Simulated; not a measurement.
# F6Rb2Th, a composed functional: a self-consistent calculation at fixed positions

Program: an electronic-structure code (development build), plane waves with its own PAW datasets. The cell is strained, with displaced atoms. It was generated, and needn't be a real material.

## Input

Lengths are in Å, energies in eV and positions fractional. Keys for the starting density, mixing and convergence are left out.

```yaml
crystal:
  lattice:
    - [3.420259, 5.910198, -0.112598]
    - [-3.383919, 5.889217, -0.077347]
    - [-0.01971, -0.061316, 3.863715]
  atoms:
    - { symbol: F, position: [0.186331, 0.777177, 0.511303] }
    - { symbol: F, position: [0.769658, 0.007106, 0.512111] }
    - { symbol: F, position: [0.959244, 0.222297, 0.5489] }
    - { symbol: Rb, position: [0.359932, 0.307553, 0.538975] }
    - { symbol: Rb, position: [0.665591, 0.678412, 0.451938] }
    - { symbol: F, position: [0.63925, 0.385562, 0.00592] }
    - { symbol: F, position: [0.361683, 0.980527, 0.03921] }
    - { symbol: F, position: [0.962299, 0.660067, 0.069981] }
    - { symbol: Th, position: [0.029669, 0.945044, 0.03076] }
kpoints:
  mp_grid: { grid: [3, 3, 5], shift: [0.5, 0.5, 0.5] }
magnetization:
  spin_polarized: false
scf:
  occupations: { method: fermi_dirac }
  lower_state_search: "off"
hamiltonian:
  pseudopotentials: { kind: paw }
  xc:
    exchange: { pbe: { weight: 1.0, kappa: 0.904, mu: 0.1019 } }
    correlation: pbe
basis:
  ecutwfc: 420
```

## Result

- Free energy: -24180.7220 eV per cell, -2686.7469 eV per atom (its zero depends on the PAW datasets)
- Energy extrapolated to zero smearing: -24180.7220 eV per cell
- Valence electrons: 72
- k-points at the start of the run: 23
- Spin: not polarised

Electrons near each atom are the smooth valence density's integral over a sphere (radii in Å: F 0.96, Rb 1.40, Th 1.40). The spheres may overlap, only waves up to 11 Å⁻¹ are summed, and the values aren't ionic charges.

| Atom | Electrons |
|---|---|
| F 1 | 6.79 |
| F 2 | 6.71 |
| F 3 | 6.67 |
| Rb 4 | 7.49 |
| Rb 5 | 7.53 |
| F 6 | 6.64 |
| F 7 | 6.68 |
| F 8 | 6.71 |
| Th 9 | 8.54 |

Long-wave Fourier components of the smooth valence density, as its integral over the cell times exp(-iG·r), in electrons:

| h k l | d, Å | Re | Im |
|---|---|---|---|
| 1 0 0 | 5.909 | 7.87 | 3.07 |
| 1 1 0 | 5.897 | 9.39 | 1.50 |
| 0 1 0 | 5.878 | 9.24 | 4.19 |
| 0 0 1 | 3.862 | -5.39 | -2.97 |
| 2 1 0 | 3.413 | 6.21 | 4.97 |
| 1 -1 0 | 3.402 | 2.44 | -10.6 |
| 1 2 0 | 3.395 | 1.06 | -3.64 |
| 1 1 -1 | 3.279 | -0.37 | -6.32 |
| 1 0 -1 | 3.270 | -2.12 | -1.33 |
| 0 1 -1 | 3.238 | -7.67 | 2.72 |
| 0 1 1 | 3.217 | 4.26 | 3.25 |
| 1 0 1 | 3.197 | -0.23 | -1.85 |
| 1 1 1 | 3.185 | -1.38 | -0.59 |
| 2 0 0 | 2.954 | -0.56 | 1.57 |

This state isn't known to be the ground state.
